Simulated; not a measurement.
# Ba3Cd2As4, PBEsol: a self-consistent calculation at fixed positions

Program: an electronic-structure code (development build), plane waves with its own PAW datasets. The cell is strained, with displaced atoms. It was generated, and needn't be a real material.

## Input

Lengths are in Å, energies in eV and positions fractional. Keys for the starting density, mixing and convergence are left out.

```yaml
crystal:
  lattice:
    - [0.008053, 4.572612, 0.011226]
    - [8.464811, -2.271373, -0.03607]
    - [2.772461, -0.011617, -6.752579]
  atoms:
    - { symbol: Ba, position: [0.131947, 0.281609, 0.424152] }
    - { symbol: Ba, position: [0.858537, 0.713943, 0.575038] }
    - { symbol: Ba, position: [0.002519, 0.001753, 0.990955] }
    - { symbol: Cd, position: [0.331535, 0.663713, 0.969171] }
    - { symbol: Cd, position: [0.669174, 0.34431, 0.023363] }
    - { symbol: As, position: [0.207354, 0.407397, 0.816585] }
    - { symbol: As, position: [0.778643, 0.583254, 0.199712] }
    - { symbol: As, position: [0.504468, 0.990616, 0.670647] }
    - { symbol: As, position: [0.512424, 0.011085, 0.32055] }
kpoints:
  mp_grid: { grid: [4, 3, 3], shift: [0.5, 0.5, 0.5] }
magnetization:
  spin_polarized: false
scf:
  occupations: { method: cold, width: 0.014 }
  lower_state_search: "off"
hamiltonian:
  pseudopotentials: { kind: paw }
  xc: pbesol
basis:
  ecutwfc: 420
```

## Result

- Free energy: -53215.8584 eV per cell, -5912.8732 eV per atom (its zero depends on the PAW datasets)
- Energy extrapolated to zero smearing: -53215.8584 eV per cell
- Valence electrons: 130
- k-points at the start of the run: 18
- Spin: not polarised

Electrons near each atom are the smooth valence density's integral over a sphere (radii in Å: Ba 1.40, Cd 1.40, As 1.40). The spheres may overlap, only waves up to 11 Å⁻¹ are summed, and the values aren't ionic charges.

| Atom | Electrons |
|---|---|
| Ba 1 | 7.37 |
| Ba 2 | 7.37 |
| Ba 3 | 7.40 |
| Cd 4 | 18.76 |
| Cd 5 | 18.80 |
| As 6 | 14.08 |
| As 7 | 14.05 |
| As 8 | 14.07 |
| As 9 | 14.05 |

Long-wave Fourier components of the smooth valence density, as its integral over the cell times exp(-iG·r), in electrons:

| h k l | d, Å | Re | Im |
|---|---|---|---|
| 0 1 0 | 7.823 | -11.2 | -0.49 |
| 0 0 1 | 6.742 | 27.3 | 0.38 |
| 0 1 1 | 6.481 | -29.6 | -0.09 |
| 1 0 0 | 4.395 | -21.6 | 1.71 |
| 1 -1 0 | 4.383 | -19.2 | 1.03 |
| 0 1 -1 | 4.349 | -28.9 | -0.93 |
| 0 2 1 | 4.141 | -22.0 | 0.39 |
| 0 2 0 | 3.911 | 16.3 | 0.67 |
| 1 -1 -1 | 3.879 | 20.9 | 0.25 |
| 1 0 1 | 3.869 | 19.7 | -0.77 |
| 0 1 2 | 3.645 | -2.97 | -2.16 |
| 1 0 -1 | 3.520 | -25.1 | -2.44 |
| 1 -1 1 | 3.500 | -23.0 | -0.22 |
| 1 1 0 | 3.447 | -11.1 | -1.09 |

This state isn't known to be the ground state.
